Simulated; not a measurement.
# C8Ca4, r2SCAN: a self-consistent calculation at fixed positions

Program: an electronic-structure code (development build), plane waves with its own PAW datasets. The cell is strained, with displaced atoms. It was generated, and needn't be a real material.

## Input

Lengths are in Å, energies in eV and positions fractional. Keys for the starting density, mixing and convergence are left out.

```yaml
crystal:
  lattice:
    - [4.09915779, 5.96138454, 0.08163341]
    - [4.24207504, -6.07757503, -0.05128956]
    - [0.15287149, 0.19083763, -3.97815473]
  atoms:
    - { symbol: C, position: [0.30149505, 0.06494706, 0.80939449] }
    - { symbol: C, position: [0.69177912, 0.93035525, 0.206408] }
    - { symbol: Ca, position: [0.53822233, 0.24384233, 0.30256302] }
    - { symbol: Ca, position: [0.4685037, 0.74785387, 0.70737756] }
    - { symbol: Ca, position: [0.99736739, 0.75347757, 0.218179] }
    - { symbol: Ca, position: [0.03301654, 0.24410005, 0.76883402] }
    - { symbol: C, position: [0.19258401, 0.93671825, 0.66613357] }
    - { symbol: C, position: [0.79555662, 0.04178766, 0.30239237] }
    - { symbol: C, position: [0.75346523, 0.43772404, 0.71025162] }
    - { symbol: C, position: [0.25030876, 0.56745779, 0.29438217] }
    - { symbol: C, position: [0.76349246, 0.57958414, 0.79892236] }
    - { symbol: C, position: [0.26084713, 0.4291615, 0.19167602] }
kpoints:
  mp_grid: { grid: [3, 3, 5], shift: [0.5, 0.5, 0.5] }
magnetization:
  spin_polarized: false
scf:
  occupations: { method: gaussian, width: 0.1177 }
  lower_state_search: "off"
hamiltonian:
  pseudopotentials: { kind: paw }
  xc: r2scan
basis:
  ecutwfc: 500
```

## Result

- Free energy: -9292.8137 eV per cell, -774.4011 eV per atom (its zero depends on the PAW datasets)
- Energy extrapolated to zero smearing: -9292.8137 eV per cell
- Valence electrons: 72
- k-points at the start of the run: 23
- Spin: not polarised

Electrons near each atom are the smooth valence density's integral over a sphere (radii in Å: C 1.06, Ca 1.40). The spheres may overlap, only waves up to 11 Å⁻¹ are summed, and the values aren't ionic charges.

| Atom | Electrons |
|---|---|
| C 1 | 4.48 |
| C 2 | 5.01 |
| Ca 3 | 8.37 |
| Ca 4 | 8.38 |
| Ca 5 | 8.42 |
| Ca 6 | 8.35 |
| C 7 | 4.51 |
| C 8 | 5.01 |
| C 9 | 4.72 |
| C 10 | 4.62 |
| C 11 | 4.70 |
| C 12 | 4.59 |

Long-wave Fourier components of the smooth valence density, as its integral over the cell times exp(-iG·r), in electrons:

| h k l | d, Å | Re | Im |
|---|---|---|---|
| 0 1 0 | 6.939 | 1.14 | 0.91 |
| 1 0 0 | 6.765 | 0.21 | -1.14 |
| 1 -1 0 | 6.014 | -0.62 | -0.20 |
| 1 1 0 | 4.167 | 0.69 | 0.65 |
| 0 0 1 | 3.981 | -2.03 | -0.17 |
| 1 -2 0 | 3.652 | 0.35 | 0.97 |
| 2 -1 0 | 3.575 | 7.92 | -1.91 |
| 1 0 1 | 3.507 | 6.95 | 0.31 |
| 0 2 0 | 3.469 | -10.3 | -0.43 |
| 0 1 1 | 3.464 | -0.16 | -0.36 |
| 0 1 -1 | 3.441 | -1.58 | 1.17 |
| 2 0 0 | 3.383 | 3.32 | -2.27 |
| 1 -1 1 | 3.378 | -0.66 | 1.50 |
| 1 0 -1 | 3.359 | 0.92 | -0.65 |

This state isn't known to be the ground state.
